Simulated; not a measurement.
# TeCu2Na2O6, PBE +U: a self-consistent calculation at fixed positions

Program: an electronic-structure code (development build), plane waves with its own PAW datasets. The cell matches entry 4309206 of the Crystallography Open Database, at 1.049 times its volume per atom.

## Input

Lengths are in Å, energies in eV and positions fractional. Keys for the starting density, mixing and convergence are left out.

```yaml
crystal:
  lattice:
    - [2.8989413, 4.40747396, 0.0]
    - [2.8989413, -4.40747396, 0.0]
    - [2.42909729, 0.0, -5.52316424]
  atoms:
    - { symbol: Te, position: [0.0, 0.0, 0.0] }
    - { symbol: Cu, position: [0.66475, 0.33525, 0.0] }
    - { symbol: Cu, position: [0.33525, 0.66475, 0.0] }
    - { symbol: Na, position: [0.18392, 0.81608, 0.5] }
    - { symbol: Na, position: [0.81608, 0.18392, 0.5] }
    - { symbol: O, position: [0.3568, 0.0304, 0.7879] }
    - { symbol: O, position: [0.9696, 0.6432, 0.2121] }
    - { symbol: O, position: [0.6432, 0.9696, 0.2121] }
    - { symbol: O, position: [0.0304, 0.3568, 0.7879] }
    - { symbol: O, position: [0.7574, 0.7574, 0.836] }
    - { symbol: O, position: [0.2426, 0.2426, 0.164] }
kpoints:
  mp_grid: { grid: [4, 4, 3], shift: [0.0, 0.0, 0.0] }
magnetization:
  spin_polarized: true
scf:
  occupations: { method: fermi_dirac, width: 0.0451 }
hamiltonian:
  pseudopotentials: { kind: paw }
  xc: pbe
  hubbard:
    projectors: all-electron-ortho-atomic
    sites: [{ species: Cu, l: d, u_eff: 5.03 }]
basis:
  ecutwfc: 420
```

## Result

- Free energy: -26603.3030 eV per cell, -2418.4821 eV per atom (its zero depends on the PAW datasets)
- Energy extrapolated to zero smearing: -26603.3030 eV per cell
- Valence electrons: 108
- k-points at the start of the run: 26 (the crystal's symmetry wasn't imposed)
- Spin: collinear
- Total spin moment of the cell: about 0.0 μB

Electrons near each atom are the smooth valence density's integral over a sphere (radii in Å: Te 1.40, Cu 1.40, Na 1.40, O 0.95). The spheres may overlap, only waves up to 11 Å⁻¹ are summed, and the values aren't ionic charges. The spin moments are the program's own, from other spheres that don't overlap.

| Atom | Electrons | Spin moment, μB |
|---|---|---|
| Te 1 | 15.02 | 0.00 |
| Cu 2 | 18.74 | 0.62 |
| Cu 3 | 18.74 | -0.62 |
| Na 4 | 8.37 | 0.00 |
| Na 5 | 8.37 | 0.00 |
| O 6 | 5.69 | -0.09 |
| O 7 | 5.69 | -0.09 |
| O 8 | 5.69 | 0.09 |
| O 9 | 5.69 | 0.09 |
| O 10 | 5.69 | 0.00 |
| O 11 | 5.69 | 0.00 |

Long-wave Fourier components of the smooth valence density, as its integral over the cell times exp(-iG·r), in electrons:

| h k l | d, Å | Re | Im |
|---|---|---|---|
| 0 0 1 | 5.523 | 42.5 | 0.00 |
| 0 1 0 | 4.547 | 5.53 | 0.00 |
| 1 0 0 | 4.547 | 5.53 | 0.00 |
| 1 -1 0 | 4.407 | -13.5 | 0.00 |
| 0 1 1 | 4.316 | -8.96 | 0.00 |
| 1 0 1 | 4.316 | -8.96 | 0.00 |
| 1 -1 1 | 3.445 | 7.78 | 0.00 |
| 1 -1 -1 | 3.445 | 7.78 | 0.00 |
| 0 1 -1 | 3.034 | -10.9 | 0.00 |
| 1 0 -1 | 3.034 | -10.9 | 0.00 |
| 1 1 1 | 2.889 | 26.8 | 0.00 |
| 0 1 2 | 2.833 | -7.14 | 0.00 |
| 1 0 2 | 2.833 | -7.14 | 0.00 |
| 0 0 2 | 2.762 | 30.1 | 0.00 |

This state isn't known to be the ground state.
